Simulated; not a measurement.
# CsTa3O10Ca2, r2SCAN: a self-consistent calculation at fixed positions

Program: an electronic-structure code (development build), plane waves with its own PAW datasets. The cell matches entry 1522043 of the Crystallography Open Database, at 1.000 times its volume per atom.

## Input

Lengths are in Å, energies in eV and positions fractional. Keys for the starting density, mixing and convergence are left out.

```yaml
crystal:
  lattice:
    - [3.8659, 0.0, 0.0]
    - [0.0, 3.8659, 0.0]
    - [0.0, 0.0, 15.2538]
  atoms:
    - { symbol: Cs, position: [0.5, 0.5, 0.5] }
    - { symbol: Ta, position: [0.0, 0.0, 0.0] }
    - { symbol: Ta, position: [0.0, 0.0, 0.2788] }
    - { symbol: Ta, position: [0.0, 0.0, 0.7212] }
    - { symbol: O, position: [0.0, 0.5, 0.255] }
    - { symbol: O, position: [0.5, 0.0, 0.255] }
    - { symbol: O, position: [0.0, 0.5, 0.745] }
    - { symbol: O, position: [0.5, 0.0, 0.745] }
    - { symbol: O, position: [0.0, 0.0, 0.125] }
    - { symbol: O, position: [0.0, 0.0, 0.875] }
    - { symbol: O, position: [0.0, 0.0, 0.391] }
    - { symbol: O, position: [0.0, 0.0, 0.609] }
    - { symbol: Ca, position: [0.5, 0.5, 0.146] }
    - { symbol: Ca, position: [0.5, 0.5, 0.854] }
    - { symbol: O, position: [0.0, 0.5, 0.0] }
    - { symbol: O, position: [0.5, 0.0, 0.0] }
kpoints:
  mp_grid: { grid: [5, 5, 2], shift: [0.5, 0.5, 0.5] }
magnetization:
  spin_polarized: false
scf:
  occupations: { method: gaussian, width: 0.0116 }
  lower_state_search: "off"
hamiltonian:
  pseudopotentials: { kind: paw }
  xc: r2scan
basis:
  ecutwfc: 500
```

## Result

- Free energy: -44871.9633 eV per cell, -2804.4977 eV per atom (its zero depends on the PAW datasets)
- Energy extrapolated to zero smearing: -44871.9633 eV per cell
- Valence electrons: 128
- k-points at the start of the run: 6
- Spin: not polarised

Electrons near each atom are the smooth valence density's integral over a sphere (radii in Å: Cs 1.40, Ta 1.40, O 0.95, Ca 1.40). The spheres may overlap, only waves up to 11 Å⁻¹ are summed, and the values aren't ionic charges.

| Atom | Electrons |
|---|---|
| Cs 1 | 6.69 |
| Ta 2 | 12.45 |
| Ta 3 | 12.43 |
| Ta 4 | 12.43 |
| O 5 | 5.87 |
| O 6 | 5.87 |
| O 7 | 5.87 |
| O 8 | 5.87 |
| O 9 | 5.81 |
| O 10 | 5.81 |
| O 11 | 5.85 |
| O 12 | 5.85 |
| Ca 13 | 8.35 |
| Ca 14 | 8.35 |
| O 15 | 5.89 |
| O 16 | 5.89 |

Long-wave Fourier components of the smooth valence density, as its integral over the cell times exp(-iG·r), in electrons:

| h k l | d, Å | Re | Im |
|---|---|---|---|
| 0 0 1 | 15.254 | 21.6 | 0.00 |
| 0 0 2 | 7.627 | -16.3 | 0.00 |
| 0 0 3 | 5.085 | 10.0 | 0.00 |
| 0 1 0 | 3.866 | 27.3 | 0.00 |
| 1 0 0 | 3.866 | 27.3 | 0.00 |
| 0 0 4 | 3.813 | 23.9 | 0.00 |
| 0 1 1 | 3.747 | 0.75 | 0.00 |
| 0 1 -1 | 3.747 | 0.75 | 0.00 |
| 1 0 1 | 3.747 | 0.75 | 0.00 |
| 1 0 -1 | 3.747 | 0.75 | 0.00 |
| 0 1 2 | 3.448 | -4.99 | 0.00 |
| 0 1 -2 | 3.448 | -4.99 | 0.00 |
| 1 0 2 | 3.448 | -4.99 | 0.00 |
| 1 0 -2 | 3.448 | -4.99 | 0.00 |

This state isn't known to be the ground state.
